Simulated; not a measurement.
# PdHf2, PBE: a self-consistent calculation at fixed positions

Program: an electronic-structure code (development build), plane waves with its own PAW datasets. The cell is strained, with displaced atoms. It was generated, and needn't be a real material.

## Input

Lengths are in Å, energies in eV and positions fractional. Keys for the starting density, mixing and convergence are left out.

```yaml
crystal:
  lattice:
    - [0.017179, 3.323711, -0.008726]
    - [3.34938, 0.017179, 0.007496]
    - [1.670528, 1.685289, -5.648702]
  atoms:
    - { symbol: Pd, position: [0.009503, 0.974035, 0.989231] }
    - { symbol: Hf, position: [0.331349, 0.338498, 0.34575] }
    - { symbol: Hf, position: [0.661587, 0.697897, 0.659568] }
kpoints:
  mp_grid: { grid: [6, 6, 3], shift: [0.5, 0.0, 0.0] }
magnetization:
  spin_polarized: false
scf:
  occupations: { method: fermi_dirac }
  lower_state_search: "off"
hamiltonian:
  pseudopotentials: { kind: paw }
  xc: pbe
basis:
  ecutwfc: 420
```

## Result

- Free energy: -38416.6488 eV per cell, -12805.5496 eV per atom (its zero depends on the PAW datasets)
- Energy extrapolated to zero smearing: -38416.6134 eV per cell
- Valence electrons: 70
- k-points at the start of the run: 54
- Spin: not polarised

Electrons near each atom are the smooth valence density's integral over a sphere (radii in Å: Pd 1.40, Hf 1.40). The spheres may overlap, only waves up to 11 Å⁻¹ are summed, and the values aren't ionic charges.

| Atom | Electrons |
|---|---|
| Pd 1 | 17.20 |
| Hf 2 | 23.95 |
| Hf 3 | 23.99 |

Long-wave Fourier components of the smooth valence density, as its integral over the cell times exp(-iG·r), in electrons:

| h k l | d, Å | Re | Im |
|---|---|---|---|
| 0 0 1 | 5.648 | -9.49 | 1.50 |
| 0 1 0 | 3.215 | -3.23 | 3.78 |
| 0 1 1 | 3.207 | -6.60 | 5.27 |
| 1 0 1 | 3.193 | -3.51 | 0.00 |
| 1 0 0 | 3.184 | -6.10 | -1.13 |
| 0 0 2 | 2.824 | -1.87 | 1.94 |
| 0 1 -1 | 2.508 | 39.7 | -1.99 |
| 1 0 2 | 2.498 | 39.7 | 0.40 |
| 0 1 2 | 2.497 | 39.2 | -1.56 |
| 1 0 -1 | 2.485 | 39.7 | -0.07 |
| 1 1 1 | 2.371 | 37.7 | -1.56 |
| 1 -1 0 | 2.347 | 37.1 | 1.85 |
| 1 1 2 | 2.187 | -6.21 | 3.78 |
| 1 1 0 | 2.186 | -6.55 | 2.23 |

This state isn't known to be the ground state.
